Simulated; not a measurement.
# NaNbH3, LDA +U: a self-consistent calculation at fixed positions

Program: an electronic-structure code (development build), plane waves with its own PAW datasets. The cell is a known structure type with other elements put in, at an estimated volume. It was generated, and needn't be a real material.

## Input

Lengths are in Å, energies in eV and positions fractional. Keys for the starting density, mixing and convergence are left out.

```yaml
crystal:
  lattice:
    - [3.467315, 0.0, 0.0]
    - [0.0, 3.467315, 0.0]
    - [0.0, 0.0, 3.467315]
  atoms:
    - { symbol: Na, position: [0.5, 0.5, 0.5] }
    - { symbol: Nb, position: [0.0, 0.0, 0.0] }
    - { symbol: H, position: [0.0, 0.0, 0.5] }
    - { symbol: H, position: [0.5, 0.0, 0.0] }
    - { symbol: H, position: [0.0, 0.5, 0.0] }
kpoints:
  mp_grid: { grid: [5, 5, 5], shift: [0.5, 0.5, 0.5] }
magnetization:
  spin_polarized: false
scf:
  occupations: { method: gaussian, width: 0.0698 }
  lower_state_search: "off"
hamiltonian:
  pseudopotentials: { kind: paw }
  xc: lda
  hubbard:
    projectors: all-electron-ortho-atomic
    sites: [{ species: Nb, l: d, u: 3.91, j: 0.69 }]
basis:
  ecutwfc: 420
```

## Result

- Free energy: -5950.8744 eV per cell, -1190.1749 eV per atom (its zero depends on the PAW datasets)
- Energy extrapolated to zero smearing: -5950.8710 eV per cell
- Valence electrons: 25
- k-points at the start of the run: 10
- Spin: not polarised

Electrons near each atom are the smooth valence density's integral over a sphere (radii in Å: Na 1.40, Nb 1.40, H 0.66). The spheres may overlap, only waves up to 11 Å⁻¹ are summed, and the values aren't ionic charges.

| Atom | Electrons |
|---|---|
| Na 1 | 8.65 |
| Nb 2 | 11.87 |
| H 3 | 0.81 |
| H 4 | 0.81 |
| H 5 | 0.81 |

Eigenvalues of the Hubbard occupation matrices (for one spin):

- Nb 2 4d: 0.43 0.43 0.48 0.48 0.48

Long-wave Fourier components of the smooth valence density, as its integral over the cell times exp(-iG·r), in electrons:

| h k l | d, Å | Re | Im |
|---|---|---|---|
| 0 0 1 | 3.467 | 1.55 | 0.00 |
| 0 1 0 | 3.467 | 1.55 | 0.00 |
| 1 0 0 | 3.467 | 1.55 | 0.00 |
| 0 1 1 | 2.452 | 10.7 | 0.00 |
| 0 1 -1 | 2.452 | 10.7 | 0.00 |
| 1 0 1 | 2.452 | 10.7 | 0.00 |
| 1 0 -1 | 2.452 | 10.7 | 0.00 |
| 1 1 0 | 2.452 | 10.7 | 0.00 |
| 1 -1 0 | 2.452 | 10.7 | 0.00 |
| 1 1 1 | 2.002 | -2.99 | 0.00 |
| 1 1 -1 | 2.002 | -2.99 | 0.00 |
| 1 -1 1 | 2.002 | -2.99 | 0.00 |
| 1 -1 -1 | 2.002 | -2.99 | 0.00 |
| 0 0 2 | 1.734 | 8.66 | 0.00 |

This state isn't known to be the ground state.
